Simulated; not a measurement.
# Rb4B4H16, PBE: a self-consistent calculation at fixed positions

Program: an electronic-structure code (development build), plane waves with its own PAW datasets. The cell is a slab in vacuum. It was generated, and needn't be a real material.

## Input

Lengths are in Å, energies in eV and positions fractional. Keys for the starting density, mixing and convergence are left out.

```yaml
crystal:
  lattice:
    - [5.511441, 0.0, 0.0]
    - [0.025786, -4.015573, 0.0]
    - [0.0, 0.0, 27.1995091]
  atoms:
    - { symbol: Rb, position: [0.2446, 0.350188, 0.34392526] }
    - { symbol: Rb, position: [0.230147, 0.28164, 0.54795648] }
    - { symbol: Rb, position: [0.755239, 0.611298, 0.45078967] }
    - { symbol: Rb, position: [0.721593, 0.575726, 0.64836863] }
    - { symbol: B, position: [0.236353, 0.974301, 0.44806403] }
    - { symbol: B, position: [0.218609, 0.939996, 0.65094059] }
    - { symbol: B, position: [0.745541, 0.992662, 0.34309122] }
    - { symbol: B, position: [0.728446, 0.941392, 0.55243541] }
    - { symbol: H, position: [0.419713, 0.156991, 0.44743676] }
    - { symbol: H, position: [0.383001, 0.113904, 0.65085048] }
    - { symbol: H, position: [0.744701, 0.144309, 0.38326334] }
    - { symbol: H, position: [0.728111, 0.103829, 0.58659255] }
    - { symbol: H, position: [0.059281, 0.158967, 0.45032585] }
    - { symbol: H, position: [0.036186, 0.12735, 0.65525887] }
    - { symbol: H, position: [0.742299, 0.176288, 0.31250564] }
    - { symbol: H, position: [0.726285, 0.15442, 0.5144378] }
    - { symbol: H, position: [0.927833, 0.835643, 0.3467913] }
    - { symbol: H, position: [0.892275, 0.779144, 0.55039083] }
    - { symbol: H, position: [0.240866, 0.819174, 0.41449296] }
    - { symbol: H, position: [0.214226, 0.747971, 0.61345988] }
    - { symbol: H, position: [0.565758, 0.822588, 0.34553186] }
    - { symbol: H, position: [0.545709, 0.792858, 0.55178299] }
    - { symbol: H, position: [0.226147, 0.777038, 0.48227355] }
    - { symbol: H, position: [0.200692, 0.755507, 0.68749436] }
kpoints:
  mp_grid: { grid: [3, 5, 1], shift: [0.0, 0.5, 0.0] }
magnetization:
  spin_polarized: false
scf:
  occupations: { method: fermi_dirac }
  lower_state_search: "off"
hamiltonian:
  pseudopotentials: { kind: paw }
  xc: pbe
efield:
  axis: 3
  dipole_correction: true
basis:
  ecutwfc: 420
```

## Result

- Free energy: -13953.7308 eV per cell, -581.4054 eV per atom (its zero depends on the PAW datasets)
- Energy extrapolated to zero smearing: -13953.7308 eV per cell
- Valence electrons: 64
- k-points at the start of the run: 8
- Spin: not polarised

Electrons near each atom are the smooth valence density's integral over a sphere (radii in Å: Rb 1.40, B 1.15, H 0.66). The spheres may overlap, only waves up to 11 Å⁻¹ are summed, and the values aren't ionic charges.

| Atom | Electrons |
|---|---|
| Rb 1 | 7.47 |
| Rb 2 | 7.50 |
| Rb 3 | 7.50 |
| Rb 4 | 7.48 |
| B 5 | 3.70 |
| B 6 | 3.54 |
| B 7 | 3.72 |
| B 8 | 3.77 |
| H 9 | 0.77 |
| H 10 | 0.84 |
| H 11 | 0.77 |
| H 12 | 0.86 |
| H 13 | 0.79 |
| H 14 | 0.77 |
| H 15 | 0.86 |
| H 16 | 0.72 |
| H 17 | 0.81 |
| H 18 | 0.87 |
| H 19 | 0.88 |
| H 20 | 0.76 |
| H 21 | 0.80 |
| H 22 | 0.82 |
| H 23 | 0.79 |
| H 24 | 0.76 |

Long-wave Fourier components of the smooth valence density, as its integral over the cell times exp(-iG·r), in electrons:

| h k l | d, Å | Re | Im |
|---|---|---|---|
| 0 0 1 | 27.200 | -48.3 | -0.40 |
| 0 0 2 | 13.600 | 14.4 | -0.21 |
| 0 0 3 | 9.066 | 10.7 | 1.31 |
| 0 0 4 | 6.800 | -12.0 | -1.37 |
| 1 0 0 | 5.511 | 0.84 | 0.09 |
| 0 0 5 | 5.440 | -2.09 | -0.19 |
| 1 0 1 | 5.402 | -2.39 | -0.42 |
| 1 0 -1 | 5.402 | 0.95 | -0.05 |
| 1 0 2 | 5.108 | 2.02 | 0.84 |
| 1 0 -2 | 5.108 | -0.96 | -0.07 |
| 1 0 3 | 4.710 | 0.83 | -0.71 |
| 1 0 -3 | 4.710 | -1.81 | 0.54 |
| 0 0 6 | 4.533 | 11.7 | 2.04 |
| 1 0 4 | 4.282 | -4.91 | -0.16 |

This state isn't known to be the ground state.
